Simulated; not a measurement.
# Ge2Lu4, HSE06: a self-consistent calculation at fixed positions

Program: an electronic-structure code (development build), plane waves with its own PAW datasets. The cell is a known structure type with other elements put in, at an estimated volume. It was generated, and needn't be a real material.

## Input

Lengths are in Å, energies in eV and positions fractional. Keys for the starting density, mixing and convergence are left out.

```yaml
crystal:
  lattice:
    - [5.69574, 0.0, 0.0]
    - [0.0, 5.69574, 0.0]
    - [0.0, 0.0, 3.699142]
  atoms:
    - { symbol: Ge, position: [0.0, 0.0, 0.0] }
    - { symbol: Ge, position: [0.5, 0.5, 0.5] }
    - { symbol: Lu, position: [0.30604, 0.30604, 0.0] }
    - { symbol: Lu, position: [0.19396, 0.80604, 0.5] }
    - { symbol: Lu, position: [0.69396, 0.69396, 0.0] }
    - { symbol: Lu, position: [0.80604, 0.19396, 0.5] }
kpoints:
  mp_grid: { grid: [2, 2, 3], shift: [0, 0, 0] }
magnetization:
  spin_polarized: false
scf:
  occupations: { method: gaussian, width: 0.0448 }
hamiltonian:
  pseudopotentials: { kind: paw }
  xc: hse06
basis:
  ecutwfc: 420
```

## Result

The hybrid ran on the mesh above. Its free energy and density were then corrected to a 3×3×5 mesh, by adding the change that a PBE run showed between the two meshes.

- Free energy: -67515.6163 eV per cell, -11252.6027 eV per atom (its zero depends on the PAW datasets)
- Valence electrons: 128
- k-points at the start of the run: 6
- Spin: not polarised

Electrons near each atom are the smooth valence density's integral over a sphere (radii in Å: Ge 1.40, Lu 1.40). The spheres may overlap, only waves up to 11 Å⁻¹ are summed, and the values aren't ionic charges.

| Atom | Electrons |
|---|---|
| Ge 1 | 14.10 |
| Ge 2 | 14.10 |
| Lu 3 | 23.31 |
| Lu 4 | 23.31 |
| Lu 5 | 23.31 |
| Lu 6 | 23.31 |

Long-wave Fourier components of the smooth valence density, as its integral over the cell times exp(-iG·r), in electrons:

| h k l | d, Å | Re | Im |
|---|---|---|---|
| 1 1 0 | 4.027 | 32.3 | 0.00 |
| 1 -1 0 | 4.027 | 32.3 | 0.00 |
| 0 1 1 | 3.102 | -4.25 | 0.00 |
| 0 1 -1 | 3.102 | -4.25 | 0.00 |
| 1 0 1 | 3.102 | -4.25 | 0.00 |
| 1 0 -1 | 3.102 | -4.25 | 0.00 |
| 0 2 0 | 2.848 | -31.9 | 0.00 |
| 2 0 0 | 2.848 | -31.9 | 0.00 |
| 1 1 1 | 2.724 | -57.1 | 0.00 |
| 1 1 -1 | 2.724 | -57.1 | 0.00 |
| 1 -1 1 | 2.724 | 57.1 | 0.00 |
| 1 -1 -1 | 2.724 | 57.1 | 0.00 |
| 1 2 0 | 2.547 | 37.5 | 0.00 |
| 1 -2 0 | 2.547 | -37.5 | 0.00 |

This state isn't known to be the ground state.
